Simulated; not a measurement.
# FeB, a composed functional: a self-consistent calculation at fixed positions

Program: an electronic-structure code (development build), plane waves with its own PAW datasets. The cell is a known structure type with other elements put in, at an estimated volume. It was generated, and needn't be a real material.

## Input

Lengths are in Å, energies in eV and positions fractional. Keys for the starting density, mixing and convergence are left out.

```yaml
crystal:
  lattice:
    - [0.0, 1.99491, 1.99491]
    - [1.99491, 0.0, 1.99491]
    - [1.99491, 1.99491, 0.0]
  atoms:
    - { symbol: Fe, position: [0.0, 0.0, 0.0] }
    - { symbol: B, position: [0.5, 0.5, 0.5] }
kpoints:
  mp_grid: { grid: [5, 5, 5], shift: [0, 0, 0] }
magnetization:
  spin_polarized: false
scf:
  occupations: { method: fermi_dirac }
hamiltonian:
  pseudopotentials: { kind: paw }
  xc: { exchange: pbe, correlation: pbe, exx: { coeff: 0.442 } }
basis:
  ecutwfc: 420
```

## Result

The hybrid ran on the mesh above. Its free energy and density were then corrected to a 8×8×8 mesh, by adding the change that a PBE run showed between the two meshes.

- Free energy: -4631.3298 eV per cell, -2315.6649 eV per atom (its zero depends on the PAW datasets)
- Valence electrons: 19
- k-points at the start of the run: 10
- Spin: not polarised

Electrons near each atom are the smooth valence density's integral over a sphere (radii in Å: Fe 1.40, B 1.15). The spheres may overlap, only waves up to 11 Å⁻¹ are summed, and the values aren't ionic charges.

| Atom | Electrons |
|---|---|
| Fe 1 | 16.94 |
| B 2 | 3.28 |

Long-wave Fourier components of the smooth valence density, as its integral over the cell times exp(-iG·r), in electrons:

| h k l | d, Å | Re | Im |
|---|---|---|---|
| 0 0 1 | 2.304 | 8.82 | 0.00 |
| 0 1 0 | 2.304 | 8.82 | 0.00 |
| 1 0 0 | 2.304 | 8.82 | 0.00 |
| 1 1 1 | 2.304 | 8.82 | 0.00 |
| 0 1 1 | 1.995 | 8.80 | 0.00 |
| 1 0 1 | 1.995 | 8.80 | 0.00 |
| 1 1 0 | 1.995 | 8.80 | 0.00 |
| 0 1 -1 | 1.411 | 5.36 | 0.00 |
| 1 0 -1 | 1.411 | 5.36 | 0.00 |
| 1 1 2 | 1.411 | 5.36 | 0.00 |
| 1 2 1 | 1.411 | 5.36 | 0.00 |
| 1 -1 0 | 1.411 | 5.36 | 0.00 |
| 2 1 1 | 1.411 | 5.36 | 0.00 |
| 0 1 2 | 1.203 | 4.03 | 0.00 |

A later search on this cell and these settings reached a state 212 meV per atom lower, so the state above isn't the ground state.
